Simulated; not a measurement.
# SeY, a composed functional: a self-consistent calculation at fixed positions

Program: an electronic-structure code (development build), plane waves with its own PAW datasets. The cell matches entry 1538958 of the Crystallography Open Database, at 0.971 times its volume per atom.

## Input

Lengths are in Å, energies in eV and positions fractional. Keys for the starting density, mixing and convergence are left out.

```yaml
crystal:
  lattice:
    - [0.0, 2.82346208, 2.82346208]
    - [2.82346208, 0.0, 2.82346208]
    - [2.82346208, 2.82346208, 0.0]
  atoms:
    - { symbol: Se, position: [0.0, 0.0, 0.0] }
    - { symbol: "Y", position: [0.5, 0.5, 0.5] }
kpoints:
  mp_grid: { grid: [6, 6, 6], shift: [0.0, 0.0, 0.0] }
magnetization:
  spin_polarized: false
scf:
  occupations: { method: gaussian, width: 0.0291 }
  lower_state_search: "off"
hamiltonian:
  pseudopotentials: { kind: paw }
  xc:
    exchange: { pbe: { weight: 1.0, kappa: 0.546, mu: 0.1169 } }
    correlation: lda
basis:
  ecutwfc: 420
```

## Result

- Free energy: -9279.5286 eV per cell, -4639.7643 eV per atom (its zero depends on the PAW datasets)
- Energy extrapolated to zero smearing: -9279.5284 eV per cell
- Valence electrons: 27
- k-points at the start of the run: 16
- Spin: not polarised

Electrons near each atom are the smooth valence density's integral over a sphere (radii in Å: Se 1.40, Y 1.40). The spheres may overlap, only waves up to 11 Å⁻¹ are summed, and the values aren't ionic charges.

| Atom | Electrons |
|---|---|
| Se 1 | 15.28 |
| Y 2 | 9.01 |

Long-wave Fourier components of the smooth valence density, as its integral over the cell times exp(-iG·r), in electrons:

| h k l | d, Å | Re | Im |
|---|---|---|---|
| 0 0 1 | 3.260 | 5.76 | 0.00 |
| 0 1 0 | 3.260 | 5.76 | 0.00 |
| 1 0 0 | 3.260 | 5.76 | 0.00 |
| 1 1 1 | 3.260 | 5.76 | 0.00 |
| 0 1 1 | 2.824 | 15.4 | 0.00 |
| 1 0 1 | 2.824 | 15.4 | 0.00 |
| 1 1 0 | 2.824 | 15.4 | 0.00 |
| 0 1 -1 | 1.996 | 10.6 | 0.00 |
| 1 0 -1 | 1.996 | 10.6 | 0.00 |
| 1 1 2 | 1.996 | 10.6 | 0.00 |
| 1 2 1 | 1.996 | 10.6 | 0.00 |
| 1 -1 0 | 1.996 | 10.6 | 0.00 |
| 2 1 1 | 1.996 | 10.6 | 0.00 |
| 0 1 2 | 1.703 | 4.57 | 0.00 |

This state isn't known to be the ground state.
